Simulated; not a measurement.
# Mn4Sc2, a composed functional: a self-consistent calculation at fixed positions

Program: an electronic-structure code (development build), plane waves with its own PAW datasets. The cell is a known structure type with other elements put in, then strained and with its atoms displaced. It was generated, and needn't be a real material.

## Input

Lengths are in Å, energies in eV and positions fractional. Keys for the starting density, mixing and convergence are left out.

```yaml
crystal:
  lattice:
    - [0.053165, 3.373345, 3.45523]
    - [3.383873, 0.041563, 3.466833]
    - [3.396906, 3.39798, 0.02853]
  atoms:
    - { symbol: Mn, position: [0.641549, 0.630635, 0.58701] }
    - { symbol: Mn, position: [0.126626, 0.621371, 0.641846] }
    - { symbol: Mn, position: [0.630162, 0.62343, 0.1215] }
    - { symbol: Mn, position: [0.629523, 0.102864, 0.637225] }
    - { symbol: Sc, position: [0.975181, 0.017473, 0.033914] }
    - { symbol: Sc, position: [0.206023, 0.229635, 0.280028] }
kpoints:
  mp_grid: { grid: [5, 5, 5], shift: [0.0, 0.5, 0.0] }
magnetization:
  spin_polarized: false
scf:
  occupations: { method: fermi_dirac, width: 0.0845 }
  lower_state_search: "off"
hamiltonian:
  pseudopotentials: { kind: paw }
  xc: { exchange: r2scan, correlation: pbe }
basis:
  ecutwfc: 500
```

## Result

- Free energy: -19892.6639 eV per cell, -3315.4440 eV per atom (its zero depends on the PAW datasets)
- Energy extrapolated to zero smearing: -19892.5937 eV per cell
- Valence electrons: 82
- k-points at the start of the run: 63
- Spin: not polarised

Electrons near each atom are the smooth valence density's integral over a sphere (radii in Å: Mn 1.40, Sc 1.40). The spheres may overlap, only waves up to 11 Å⁻¹ are summed, and the values aren't ionic charges.

| Atom | Electrons |
|---|---|
| Mn 1 | 15.19 |
| Mn 2 | 15.22 |
| Mn 3 | 15.25 |
| Mn 4 | 15.24 |
| Sc 5 | 9.93 |
| Sc 6 | 9.97 |

Long-wave Fourier components of the smooth valence density, as its integral over the cell times exp(-iG·r), in electrons:

| h k l | d, Å | Re | Im |
|---|---|---|---|
| 1 1 1 | 3.963 | -12.4 | -9.35 |
| 0 0 1 | 3.920 | -10.8 | 7.09 |
| 0 1 0 | 3.898 | -7.12 | 9.67 |
| 1 0 0 | 3.881 | -5.78 | 11.9 |
| 1 1 0 | 3.447 | -2.67 | -2.44 |
| 1 0 1 | 3.364 | 1.76 | -0.93 |
| 0 1 1 | 3.363 | -0.08 | -1.55 |
| 1 2 1 | 2.421 | 9.88 | -2.36 |
| 2 1 1 | 2.413 | 9.65 | 3.02 |
| 1 1 2 | 2.402 | 10.1 | -6.98 |
| 0 1 -1 | 2.402 | 9.67 | -0.96 |
| 1 0 -1 | 2.393 | 8.76 | 1.20 |
| 1 -1 0 | 2.356 | 9.78 | 2.83 |
| 2 2 1 | 2.082 | 17.9 | -14.6 |

This state isn't known to be the ground state.
